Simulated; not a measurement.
# Ba3Mn2O8, PBE +U: a self-consistent calculation at fixed positions

Program: an electronic-structure code (development build), plane waves with its own PAW datasets. The cell matches entry 2008132 of the Crystallography Open Database, at 0.983 times its volume per atom.

## Input

Lengths are in Å, energies in eV and positions fractional. Keys for the starting density, mixing and convergence are left out.

```yaml
crystal:
  lattice:
    - [2.83902709, 1.63912015, 7.10705315]
    - [-2.83902709, 1.63912015, 7.10705315]
    - [0.0, -3.27823035, 7.10705315]
  atoms:
    - { symbol: Ba, position: [0.0, 0.0, 0.0], spin: 0.0 }
    - { symbol: Mn, position: [0.40708, 0.40708, 0.40708], spin: 4.5 }
    - { symbol: Mn, position: [0.59292, 0.59292, 0.59292], spin: -4.5 }
    - { symbol: Ba, position: [0.20692, 0.20692, 0.20692], spin: 0.0 }
    - { symbol: Ba, position: [0.79308, 0.79308, 0.79308], spin: 0.0 }
    - { symbol: O, position: [0.72713, 0.72713, 0.24188], spin: 0.0 }
    - { symbol: O, position: [0.24188, 0.72713, 0.72713], spin: 0.0 }
    - { symbol: O, position: [0.72713, 0.24188, 0.72713], spin: 0.0 }
    - { symbol: O, position: [0.75812, 0.27287, 0.27287], spin: 0.0 }
    - { symbol: O, position: [0.27287, 0.27287, 0.75812], spin: 0.0 }
    - { symbol: O, position: [0.27287, 0.75812, 0.27287], spin: 0.0 }
    - { symbol: O, position: [0.32914, 0.32914, 0.32914], spin: 0.0 }
    - { symbol: O, position: [0.67086, 0.67086, 0.67086], spin: 0.0 }
kpoints:
  mp_grid: { grid: [4, 4, 4], shift: [0.0, 0.0, 0.0] }
magnetization:
  spin_polarized: true
scf:
  occupations: { method: fermi_dirac, width: 0.0559 }
  lower_state_search: "off"
hamiltonian:
  pseudopotentials: { kind: paw }
  xc: pbe
  hubbard:
    projectors: all-electron-ortho-atomic
    sites: [{ species: Mn, l: d, u_eff: 2.6 }]
basis:
  ecutwfc: 420
```

## Result

- Free energy: -30191.4419 eV per cell, -2322.4186 eV per atom (its zero depends on the PAW datasets)
- Energy extrapolated to zero smearing: -30191.4419 eV per cell
- Valence electrons: 108
- k-points at the start of the run: 13
- Spin: collinear
- Total spin moment of the cell: about 0.0 μB

Electrons near each atom are the smooth valence density's integral over a sphere (radii in Å: Ba 1.40, Mn 1.40, O 0.95). The spheres may overlap, only waves up to 11 Å⁻¹ are summed, and the values aren't ionic charges. The spin moments are the program's own, from other spheres that don't overlap.

| Atom | Electrons | Spin moment, μB |
|---|---|---|
| Ba 1 | 7.37 | 0.00 |
| Mn 2 | 17.34 | 1.44 |
| Mn 3 | 17.34 | -1.44 |
| Ba 4 | 7.39 | 0.00 |
| Ba 5 | 7.39 | 0.00 |
| O 6 | 5.70 | -0.04 |
| O 7 | 5.70 | -0.04 |
| O 8 | 5.70 | -0.04 |
| O 9 | 5.70 | 0.04 |
| O 10 | 5.70 | 0.04 |
| O 11 | 5.70 | 0.04 |
| O 12 | 5.69 | 0.03 |
| O 13 | 5.69 | -0.03 |

Long-wave Fourier components of the smooth valence density, as its integral over the cell times exp(-iG·r), in electrons:

| h k l | d, Å | Re | Im |
|---|---|---|---|
| 1 1 1 | 7.107 | 1.34 | 0.00 |
| 0 0 1 | 4.792 | -19.1 | 0.00 |
| 0 1 0 | 4.792 | -19.1 | 0.00 |
| 1 0 0 | 4.792 | -19.1 | 0.00 |
| 0 1 1 | 4.465 | 10.4 | 0.00 |
| 1 0 1 | 4.465 | 10.4 | 0.00 |
| 1 1 0 | 4.465 | 10.4 | 0.00 |
| 1 1 2 | 3.614 | -19.0 | 0.00 |
| 1 2 1 | 3.614 | -19.0 | 0.00 |
| 2 1 1 | 3.614 | -19.0 | 0.00 |
| 2 2 2 | 3.554 | -29.2 | 0.00 |
| 1 2 2 | 3.222 | 22.4 | 0.00 |
| 2 1 2 | 3.222 | 22.4 | 0.00 |
| 2 2 1 | 3.222 | 22.4 | 0.00 |

This state isn't known to be the ground state.
